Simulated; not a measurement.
# Pd6Ge2, r2SCAN: a self-consistent calculation at fixed positions

Program: an electronic-structure code (development build), plane waves with its own PAW datasets. The cell is a known structure type with other elements put in, at an estimated volume. It was generated, and needn't be a real material.

## Input

Lengths are in Å, energies in eV and positions fractional. Keys for the starting density, mixing and convergence are left out.

```yaml
crystal:
  lattice:
    - [5.37987015, 0.0, 0.0]
    - [0.0, 4.35417151, 0.0]
    - [0.0, 0.0, 4.74133186]
  atoms:
    - { symbol: Pd, position: [0.0, 0.5, 0.67] }
    - { symbol: Pd, position: [0.5, 0.0, 0.33] }
    - { symbol: Ge, position: [0.0, 0.0, 0.33] }
    - { symbol: Ge, position: [0.5, 0.5, 0.67] }
    - { symbol: Pd, position: [0.25, 0.0, 0.833] }
    - { symbol: Pd, position: [0.75, 0.0, 0.833] }
    - { symbol: Pd, position: [0.75, 0.5, 0.167] }
    - { symbol: Pd, position: [0.25, 0.5, 0.167] }
kpoints:
  mp_grid: { grid: [4, 4, 4], shift: [0.0, 0.0, 0.0] }
magnetization:
  spin_polarized: false
scf:
  occupations: { method: fermi_dirac, width: 0.0132 }
  lower_state_search: "off"
hamiltonian:
  pseudopotentials: { kind: paw }
  xc: r2scan
basis:
  ecutwfc: 500
```

## Result

- Free energy: -50522.4197 eV per cell, -6315.3025 eV per atom (its zero depends on the PAW datasets)
- Energy extrapolated to zero smearing: -50522.4187 eV per cell
- Valence electrons: 136
- k-points at the start of the run: 27
- Spin: not polarised

Electrons near each atom are the smooth valence density's integral over a sphere (radii in Å: Pd 1.40, Ge 1.40). The spheres may overlap, only waves up to 11 Å⁻¹ are summed, and the values aren't ionic charges.

| Atom | Electrons |
|---|---|
| Pd 1 | 17.59 |
| Pd 2 | 17.59 |
| Ge 3 | 13.13 |
| Ge 4 | 13.13 |
| Pd 5 | 17.58 |
| Pd 6 | 17.58 |
| Pd 7 | 17.58 |
| Pd 8 | 17.58 |

Long-wave Fourier components of the smooth valence density, as its integral over the cell times exp(-iG·r), in electrons:

| h k l | d, Å | Re | Im |
|---|---|---|---|
| 0 0 1 | 4.741 | 4.13 | 0.00 |
| 1 0 1 | 3.557 | 0.00 | 4.58 |
| 1 0 -1 | 3.557 | 0.00 | -4.58 |
| 1 1 0 | 3.385 | -4.96 | 0.00 |
| 1 -1 0 | 3.385 | -4.96 | 0.00 |
| 0 1 1 | 3.207 | 0.00 | 3.57 |
| 0 1 -1 | 3.207 | 0.00 | -3.57 |
| 1 1 1 | 2.755 | 1.68 | 0.00 |
| 1 1 -1 | 2.755 | 1.68 | 0.00 |
| 1 -1 1 | 2.755 | 1.68 | 0.00 |
| 1 -1 -1 | 2.755 | 1.68 | 0.00 |
| 2 0 0 | 2.690 | -3.19 | 0.00 |
| 0 0 2 | 2.371 | -37.6 | 0.00 |
| 2 0 1 | 2.340 | -35.0 | 0.00 |

This state isn't known to be the ground state.
